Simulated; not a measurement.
# Sb2P2F10, a composed functional: a self-consistent calculation at fixed positions

Program: an electronic-structure code (development build), plane waves with its own PAW datasets. The cell is a known structure type with other elements put in, then strained and with its atoms displaced. It was generated, and needn't be a real material.

## Input

Lengths are in Å, energies in eV and positions fractional. Keys for the starting density, mixing and convergence are left out.

```yaml
crystal:
  lattice:
    - [3.53264, 4.14438, -0.020398]
    - [3.524933, -4.137865, 0.010445]
    - [3.207811, 0.027289, -6.596846]
  atoms:
    - { symbol: Sb, position: [0.011632, 0.001517, 0.000581] }
    - { symbol: Sb, position: [0.991938, 0.994153, 0.506689] }
    - { symbol: P, position: [0.337132, 0.666251, 0.753756] }
    - { symbol: P, position: [0.666645, 0.337381, 0.274114] }
    - { symbol: F, position: [0.855106, 0.290126, 0.373878] }
    - { symbol: F, position: [0.67051, 0.111777, 0.134614] }
    - { symbol: F, position: [0.142121, 0.693252, 0.616777] }
    - { symbol: F, position: [0.320557, 0.863024, 0.860605] }
    - { symbol: F, position: [0.634405, 0.732585, 0.598747] }
    - { symbol: F, position: [0.268713, 0.350741, 0.90268] }
    - { symbol: F, position: [0.363193, 0.237866, 0.415262] }
    - { symbol: F, position: [0.763948, 0.630578, 0.100789] }
    - { symbol: F, position: [0.919307, 0.104476, 0.746067] }
    - { symbol: F, position: [0.074875, 0.896436, 0.258144] }
kpoints:
  mp_grid: { grid: [4, 4, 3], shift: [0.5, 0.0, 0.0] }
magnetization:
  spin_polarized: false
scf:
  occupations: { method: gaussian, width: 0.0496 }
  lower_state_search: "off"
hamiltonian:
  pseudopotentials: { kind: paw }
  xc: { exchange: { pbe: 0.29, rpbe: 0.71 }, correlation: pbe }
basis:
  ecutwfc: 420
```

## Result

- Free energy: -22570.5323 eV per cell, -1612.1809 eV per atom (its zero depends on the PAW datasets)
- Energy extrapolated to zero smearing: -22570.5284 eV per cell
- Valence electrons: 110
- k-points at the start of the run: 24
- Spin: not polarised

Electrons near each atom are the smooth valence density's integral over a sphere (radii in Å: Sb 1.40, P 1.39, F 0.96). The spheres may overlap, only waves up to 11 Å⁻¹ are summed, and the values aren't ionic charges.

| Atom | Electrons |
|---|---|
| Sb 1 | 13.78 |
| Sb 2 | 13.91 |
| P 3 | 9.09 |
| P 4 | 9.31 |
| F 5 | 7.05 |
| F 6 | 6.79 |
| F 7 | 6.88 |
| F 8 | 6.98 |
| F 9 | 6.91 |
| F 10 | 6.90 |
| F 11 | 6.92 |
| F 12 | 6.89 |
| F 13 | 6.84 |
| F 14 | 6.85 |

Long-wave Fourier components of the smooth valence density, as its integral over the cell times exp(-iG·r), in electrons:

| h k l | d, Å | Re | Im |
|---|---|---|---|
| 0 0 1 | 6.592 | -2.15 | 0.71 |
| 0 1 0 | 5.039 | 27.4 | 0.33 |
| 1 0 0 | 5.032 | 25.2 | -0.03 |
| 1 0 1 | 4.923 | 14.2 | -1.96 |
| 0 1 1 | 4.898 | -11.8 | -0.77 |
| 1 -1 0 | 4.141 | 20.1 | -1.73 |
| 1 1 1 | 3.525 | 0.15 | 0.31 |
| 1 -1 1 | 3.518 | -16.8 | 0.80 |
| 1 -1 -1 | 3.495 | 17.3 | -1.68 |
| 0 1 -1 | 3.469 | 13.2 | 0.42 |
| 1 0 -1 | 3.455 | -16.7 | -0.58 |
| 1 0 2 | 3.351 | 28.7 | -3.00 |
| 0 1 2 | 3.333 | 29.6 | -0.49 |
| 0 0 2 | 3.296 | 10.9 | -0.34 |

This state isn't known to be the ground state.
